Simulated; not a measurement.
# F2Se2Ho2, PBE: a self-consistent calculation at fixed positions

Program: an electronic-structure code (development build), plane waves with its own PAW datasets. The cell is a known structure type with other elements put in, at an estimated volume. It was generated, and needn't be a real material.

## Input

Lengths are in Å, energies in eV and positions fractional. Keys for the starting density, mixing and convergence are left out.

```yaml
crystal:
  lattice:
    - [3.921723, 0.0, 0.0]
    - [0.0, 3.921723, 0.0]
    - [0.0, 0.0, 7.103436]
  atoms:
    - { symbol: F, position: [0.75, 0.25, 0.0] }
    - { symbol: F, position: [0.25, 0.75, 0.0] }
    - { symbol: Se, position: [0.25, 0.25, 0.6448] }
    - { symbol: Se, position: [0.75, 0.75, 0.3552] }
    - { symbol: Ho, position: [0.25, 0.25, 0.22861] }
    - { symbol: Ho, position: [0.75, 0.75, 0.77139] }
kpoints:
  mp_grid: { grid: [5, 5, 3], shift: [0.5, 0.5, 0.5] }
magnetization:
  spin_polarized: false
scf:
  occupations: { method: fermi_dirac }
  lower_state_search: "off"
hamiltonian:
  pseudopotentials: { kind: paw }
  xc: pbe
basis:
  ecutwfc: 420
```

## Result

- Free energy: -35198.7841 eV per cell, -5866.4640 eV per atom (its zero depends on the PAW datasets)
- Energy extrapolated to zero smearing: -35198.0918 eV per cell
- Valence electrons: 88
- k-points at the start of the run: 12
- Spin: not polarised

Electrons near each atom are the smooth valence density's integral over a sphere (radii in Å: F 0.96, Se 1.40, Ho 1.40). The spheres may overlap, only waves up to 11 Å⁻¹ are summed, and the values aren't ionic charges.

| Atom | Electrons |
|---|---|
| F 1 | 6.69 |
| F 2 | 6.69 |
| Se 3 | 15.08 |
| Se 4 | 15.08 |
| Ho 5 | 18.80 |
| Ho 6 | 18.80 |

Long-wave Fourier components of the smooth valence density, as the integral over the cell of the density times exp(-iG·r), in electrons:

| h k l | d, Å | Re | Im |
|---|---|---|---|
| 0 0 1 | 7.103 | 0.30 | 0.00 |
| 0 0 2 | 3.552 | -23.0 | 0.00 |
| 0 1 1 | 3.433 | -10.4 | 0.00 |
| 0 1 -1 | 3.433 | 10.4 | 0.00 |
| 1 0 1 | 3.433 | -10.4 | 0.00 |
| 1 0 -1 | 3.433 | 10.4 | 0.00 |
| 1 1 0 | 2.773 | -35.7 | 0.00 |
| 1 -1 0 | 2.773 | 35.7 | 0.00 |
| 0 1 2 | 2.633 | -25.7 | 0.00 |
| 0 1 -2 | 2.633 | 25.7 | 0.00 |
| 1 0 2 | 2.633 | -25.7 | 0.00 |
| 1 0 -2 | 2.633 | 25.7 | 0.00 |
| 1 1 1 | 2.583 | 18.8 | 0.00 |
| 1 1 -1 | 2.583 | 18.8 | 0.00 |

This state isn't known to be the ground state. Spin polarisation was switched off, and a magnetic state may lie much lower.
